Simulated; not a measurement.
# Fe2S8Nd4, PBE: a self-consistent calculation at fixed positions

Program: an electronic-structure code (development build), plane waves with its own PAW datasets. The cell is a known structure type with other elements put in, then strained and with its atoms displaced. It was generated, and needn't be a real material.

## Input

Lengths are in Å, energies in eV and positions fractional. Keys for the starting density, mixing and convergence are left out.

```yaml
crystal:
  lattice:
    - [0.151721, 5.47307, 5.591483]
    - [5.692032, 0.006552, 5.736652]
    - [5.673057, 5.599263, 0.025527]
  atoms:
    - { symbol: Fe, position: [0.988426, 0.007996, 0.997443] }
    - { symbol: Fe, position: [0.24617, 0.249867, 0.255837] }
    - { symbol: S, position: [0.388591, 0.372239, 0.384225] }
    - { symbol: S, position: [0.403096, 0.863672, 0.86337] }
    - { symbol: S, position: [0.37185, 0.396174, 0.857058] }
    - { symbol: S, position: [0.860379, 0.403016, 0.874043] }
    - { symbol: S, position: [0.842212, 0.391483, 0.383195] }
    - { symbol: S, position: [0.878301, 0.863813, 0.862597] }
    - { symbol: S, position: [0.388368, 0.85791, 0.370752] }
    - { symbol: S, position: [0.866647, 0.865026, 0.382166] }
    - { symbol: Nd, position: [0.6125, 0.628041, 0.62072] }
    - { symbol: Nd, position: [0.12214, 0.623711, 0.620199] }
    - { symbol: Nd, position: [0.623094, 0.628686, 0.125118] }
    - { symbol: Nd, position: [0.630757, 0.115805, 0.627239] }
kpoints:
  mp_grid: { grid: [3, 3, 3], shift: [0.5, 0.0, 0.5] }
magnetization:
  spin_polarized: false
scf:
  occupations: { method: methfessel_paxton, width: 0.0317 }
  lower_state_search: "off"
hamiltonian:
  pseudopotentials: { kind: paw }
  xc: pbe
total_charge: 1
basis:
  ecutwfc: 420
```

## Result

- Free energy: -45516.6867 eV per cell, -3251.1919 eV per atom (its zero depends on the PAW datasets)
- Energy extrapolated to zero smearing: -45516.6840 eV per cell
- Valence electrons: 135
- k-points at the start of the run: 14
- Spin: not polarised

Electrons near each atom are the smooth valence density's integral over a sphere (radii in Å: Fe 1.40, S 1.32, Nd 1.40). The spheres may overlap, only waves up to 11 Å⁻¹ are summed, and the values aren't ionic charges.

| Atom | Electrons |
|---|---|
| Fe 1 | 14.98 |
| Fe 2 | 14.97 |
| S 3 | 5.33 |
| S 4 | 5.35 |
| S 5 | 5.32 |
| S 6 | 5.33 |
| S 7 | 5.37 |
| S 8 | 5.35 |
| S 9 | 5.36 |
| S 10 | 5.32 |
| Nd 11 | 11.59 |
| Nd 12 | 11.56 |
| Nd 13 | 11.59 |
| Nd 14 | 11.53 |

Long-wave Fourier components of the smooth valence density, as its integral over the cell times exp(-iG·r), in electrons:

| h k l | d, Å | Re | Im |
|---|---|---|---|
| 1 1 1 | 6.531 | -3.17 | -2.20 |
| 0 1 0 | 6.519 | -3.39 | 4.26 |
| 0 0 1 | 6.494 | -3.93 | 2.87 |
| 1 0 0 | 6.300 | -3.79 | 4.54 |
| 1 1 0 | 5.648 | -0.23 | -0.03 |
| 0 1 1 | 5.604 | -0.37 | -0.05 |
| 1 0 1 | 5.531 | 1.05 | 1.52 |
| 1 2 1 | 4.040 | 26.2 | -1.27 |
| 0 1 -1 | 3.996 | 26.0 | -0.43 |
| 1 1 2 | 3.985 | 26.0 | -0.57 |
| 1 0 -1 | 3.918 | 25.8 | 1.14 |
| 2 1 1 | 3.909 | 26.0 | -0.06 |
| 1 -1 0 | 3.889 | 25.9 | 3.03 |
| 1 2 0 | 3.439 | 21.7 | 22.2 |

This state isn't known to be the ground state.
